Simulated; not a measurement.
# GdO2Rb, PBE +U: a self-consistent calculation at fixed positions

Program: an electronic-structure code (development build), plane waves with its own PAW datasets. The cell is a slab in vacuum. It was generated, and needn't be a real material.

## Input

Lengths are in Å, energies in eV and positions fractional. Keys for the starting density, mixing and convergence are left out.

```yaml
crystal:
  lattice:
    - [3.512087, 0.0, 0.0]
    - [1.511336, 6.586608, 0.0]
    - [0.0, 0.0, 19.43213814]
  atoms:
    - { symbol: Gd, position: [0.259459, 0.472988, 0.48855726] }
    - { symbol: O, position: [0.753487, 0.634548, 0.4374197] }
    - { symbol: O, position: [0.913888, 0.284794, 0.52623172] }
    - { symbol: Rb, position: [0.613602, 0.905662, 0.5625803] }
kpoints:
  mp_grid: { grid: [5, 3, 1], shift: [0.0, 0.5, 0.0] }
magnetization:
  spin_polarized: true
scf:
  occupations: { method: fermi_dirac }
hamiltonian:
  pseudopotentials: { kind: paw }
  xc: pbe
  hubbard:
    projectors: all-electron-ortho-atomic
    sites: [{ species: Gd, l: f, u_eff: 4.14 }]
efield:
  axis: 3
  dipole_correction: true
basis:
  ecutwfc: 420
```

## Result

- Free energy: -13735.8445 eV per cell, -3433.9611 eV per atom (its zero depends on the PAW datasets)
- Energy extrapolated to zero smearing: -13735.8170 eV per cell
- Valence electrons: 39
- k-points at the start of the run: 8
- Spin: collinear
- Total spin moment of the cell: about 6.9 μB

Electrons near each atom are the smooth valence density's integral over a sphere (radii in Å: Gd 1.40, O 0.95, Rb 1.40). The spheres may overlap, only waves up to 11 Å⁻¹ are summed, and the values aren't ionic charges. The spin moments are the program's own, from other spheres that don't overlap.

| Atom | Electrons | Spin moment, μB |
|---|---|---|
| Gd 1 | 15.95 | 6.71 |
| O 2 | 5.56 | -0.11 |
| O 3 | 5.60 | -0.05 |
| Rb 4 | 7.45 | 0.01 |

Eigenvalues of the Hubbard occupation matrices (spin up; spin down):

- Gd 1 4f: 1.00 1.00 1.00 1.00 1.00 1.00 1.00; 0.00 0.00 0.01 0.01 0.01 0.03 0.04

Long-wave Fourier components of the smooth valence density, as the integral over the cell of the density times exp(-iG·r), in electrons:

| h k l | d, Å | Re | Im |
|---|---|---|---|
| 0 0 1 | 19.432 | -37.2 | 0.64 |
| 0 0 2 | 9.716 | 32.2 | -0.95 |
| 0 1 0 | 6.587 | -14.4 | 0.09 |
| 0 0 3 | 6.477 | -25.3 | 0.82 |
| 0 1 1 | 6.238 | 15.5 | 5.09 |
| 0 1 -1 | 6.238 | 13.2 | -4.08 |
| 0 1 2 | 5.452 | -16.3 | -10.4 |
| 0 1 -2 | 5.452 | -12.0 | 6.17 |
| 0 0 4 | 4.858 | 17.9 | -0.34 |
| 0 1 3 | 4.618 | 16.8 | 14.6 |
| 0 1 -3 | 4.618 | 10.7 | -6.24 |
| 0 1 4 | 3.910 | -16.5 | -17.0 |
| 0 1 -4 | 3.910 | -9.28 | 4.70 |
| 0 0 5 | 3.886 | -11.2 | -0.29 |

This state isn't known to be the ground state.
